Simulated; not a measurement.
# Ga3Ho3H3, PBE: a self-consistent calculation at fixed positions

Program: an electronic-structure code (development build), plane waves with its own PAW datasets. The cell is a known structure type with other elements put in, at an estimated volume. It was generated, and needn't be a real material.

## Input

Lengths are in Å, energies in eV and positions fractional. Keys for the starting density, mixing and convergence are left out.

```yaml
crystal:
  lattice:
    - [3.32618733, 5.76112456, 0.0]
    - [-3.32618733, 5.76112456, 0.0]
    - [0.0, 0.0, 4.05276941]
  atoms:
    - { symbol: Ga, position: [0.2513, 0.7487, 0.0], spin: 0.0 }
    - { symbol: Ga, position: [0.7487, 0.0, 0.0], spin: 0.0 }
    - { symbol: Ga, position: [0.0, 0.2513, 0.0], spin: 0.0 }
    - { symbol: Ho, position: [0.5764, 0.4236, 0.5], spin: 4.0 }
    - { symbol: Ho, position: [0.4236, 0.0, 0.5], spin: -4.0 }
    - { symbol: Ho, position: [0.0, 0.5764, 0.5], spin: 4.0 }
    - { symbol: H, position: [0.0, 0.0, 0.5], spin: 0.0 }
    - { symbol: H, position: [0.3333, 0.3334, 0.0], spin: 0.0 }
    - { symbol: H, position: [0.6667, 0.6666, 0.0], spin: 0.0 }
kpoints:
  mp_grid: { grid: [3, 3, 5], shift: [0.0, 0.0, 0.5] }
magnetization:
  spin_polarized: true
scf:
  occupations: { method: fermi_dirac, width: 0.0115 }
hamiltonian:
  pseudopotentials: { kind: paw }
  xc: pbe
basis:
  ecutwfc: 420
```

## Result

- Free energy: -45354.5376 eV per cell, -5039.3931 eV per atom (its zero depends on the PAW datasets)
- Energy extrapolated to zero smearing: -45354.5349 eV per cell
- Valence electrons: 105
- k-points at the start of the run: 23 (the crystal's symmetry wasn't imposed)
- Spin: collinear
- Total spin moment of the cell: about 3.5 μB

Electrons near each atom are the smooth valence density's integral over a sphere (radii in Å: Ga 1.40, Ho 1.40, H 0.66). The spheres may overlap, only waves up to 11 Å⁻¹ are summed, and the values aren't ionic charges. The spin moments are the program's own, from other spheres that don't overlap.

| Atom | Electrons | Spin moment, μB |
|---|---|---|
| Ga 1 | 11.97 | 0.00 |
| Ga 2 | 11.97 | -0.01 |
| Ga 3 | 11.97 | 0.00 |
| Ho 4 | 18.93 | 3.47 |
| Ho 5 | 18.93 | -3.48 |
| Ho 6 | 18.93 | 3.48 |
| H 7 | 0.51 | 0.00 |
| H 8 | 0.53 | 0.00 |
| H 9 | 0.53 | -0.01 |

Long-wave Fourier components of the smooth valence density, as its integral over the cell times exp(-iG·r), in electrons:

| h k l | d, Å | Re | Im |
|---|---|---|---|
| 0 1 0 | 5.761 | -2.61 | 0.00 |
| 1 0 0 | 5.761 | -2.61 | 0.00 |
| 1 1 0 | 5.761 | -2.61 | -0.01 |
| 0 0 1 | 4.053 | -15.9 | 0.00 |
| 1 -1 0 | 3.326 | -25.0 | -5.72 |
| 1 2 0 | 3.326 | -25.0 | -5.74 |
| 2 1 0 | 3.326 | -25.0 | 5.75 |
| 0 1 1 | 3.315 | 19.1 | -0.01 |
| 0 1 -1 | 3.315 | 19.1 | -0.01 |
| 1 0 1 | 3.315 | 19.1 | 0.00 |
| 1 0 -1 | 3.315 | 19.1 | 0.00 |
| 1 1 1 | 3.315 | 19.1 | 0.01 |
| 1 1 -1 | 3.315 | 19.1 | 0.01 |
| 0 2 0 | 2.881 | 19.3 | 0.01 |

This state isn't known to be the ground state. An open f shell has many self-consistent states, and a run often ends in a higher one.
